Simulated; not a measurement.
# F6MnHg, LDA with spin-orbit coupling: a self-consistent calculation at fixed positions

Program: an electronic-structure code (development build), plane waves with its own PAW datasets. The cell is a known structure type with other elements put in, at an estimated volume. It was generated, and needn't be a real material.

## Input

Lengths are in Å, energies in eV and positions fractional. Keys for the starting density, mixing and convergence are left out.

```yaml
crystal:
  lattice:
    - [5.100688, 0.0, 0.0]
    - [-2.550344, 4.417327, 0.0]
    - [0.0, -2.944881, 4.729675]
  atoms:
    - { symbol: F, position: [0.2385, 0.857, 0.7855] }
    - { symbol: F, position: [0.9285, 0.167, 0.7855] }
    - { symbol: F, position: [0.6185, 0.547, 0.7855] }
    - { symbol: F, position: [0.7615, 0.143, 0.2145] }
    - { symbol: F, position: [0.0715, 0.833, 0.2145] }
    - { symbol: F, position: [0.3815, 0.453, 0.2145] }
    - { symbol: Mn, position: [0.0, 0.0, 0.0], spin: 4.5, spin_axis: [0.0, -0.52856, 0.8489] }
    - { symbol: Hg, position: [0.5, 0.0, 0.5] }
kpoints:
  mp_grid: { grid: [4, 5, 4], shift: [0.0, 0.5, 0.5] }
magnetization:
  noncollinear: true
  spin_orbit: true
scf:
  occupations: { method: cold, width: 0.0803 }
hamiltonian:
  pseudopotentials: { kind: paw_fr }
  xc: lda
basis:
  ecutwfc: 420
```

## Result

- Free energy: -22163.6877 eV per cell, -2770.4610 eV per atom (its zero depends on the PAW datasets)
- Energy extrapolated to zero smearing: -22163.6877 eV per cell
- Valence electrons: 77
- k-points at the start of the run: 40
- Spin: spinor wavefunctions
- Total spin moment of the cell: about (0.0, -1.6, 2.5) μB

Electrons near each atom are the smooth valence density's integral over a sphere (radii in Å: F 0.96, Mn 1.40, Hg 1.40). The spheres may overlap, only waves up to 11 Å⁻¹ are summed, and the values aren't ionic charges. The spin moments are the program's own, under a smooth weight round each atom that overlaps its neighbours', so an atom can show some of a neighbour's spin and they needn't add up to the total.

| Atom | Electrons | Spin moment (x, y, z), μB |
|---|---|---|
| F 1 | 6.65 | 0.00, -0.10, 0.16 |
| F 2 | 6.65 | 0.00, -0.10, 0.16 |
| F 3 | 6.65 | 0.00, -0.10, 0.16 |
| F 4 | 6.65 | 0.00, -0.10, 0.16 |
| F 5 | 6.65 | 0.00, -0.10, 0.16 |
| F 6 | 6.65 | 0.00, -0.10, 0.16 |
| Mn 7 | 15.62 | 0.00, -1.38, 2.21 |
| Hg 8 | 18.45 | 0.00, 0.00, 0.00 |

Long-wave Fourier components of the smooth valence density, as its integral over the cell times exp(-iG·r), in electrons:

| h k l | d, Å | Re | Im |
|---|---|---|---|
| 0 0 1 | 4.730 | 4.73 | 0.00 |
| 1 0 0 | 4.218 | -0.53 | 0.00 |
| 1 -1 0 | 4.218 | -0.53 | 0.00 |
| 0 1 -1 | 4.218 | -0.53 | 0.00 |
| 0 1 0 | 3.750 | 27.6 | 0.00 |
| 1 0 -1 | 3.750 | 27.6 | 0.00 |
| 1 -1 1 | 3.750 | 27.6 | 0.00 |
| 1 0 1 | 2.766 | 20.6 | 0.00 |
| 1 -1 -1 | 2.766 | 20.6 | 0.00 |
| 0 1 -2 | 2.766 | 20.6 | 0.00 |
| 1 1 -1 | 2.550 | 5.52 | 0.00 |
| 1 -2 1 | 2.550 | 5.52 | 0.00 |
| 2 -1 0 | 2.550 | 5.52 | 0.00 |
| 0 1 1 | 2.388 | -2.92 | 0.00 |

This state isn't known to be the ground state.
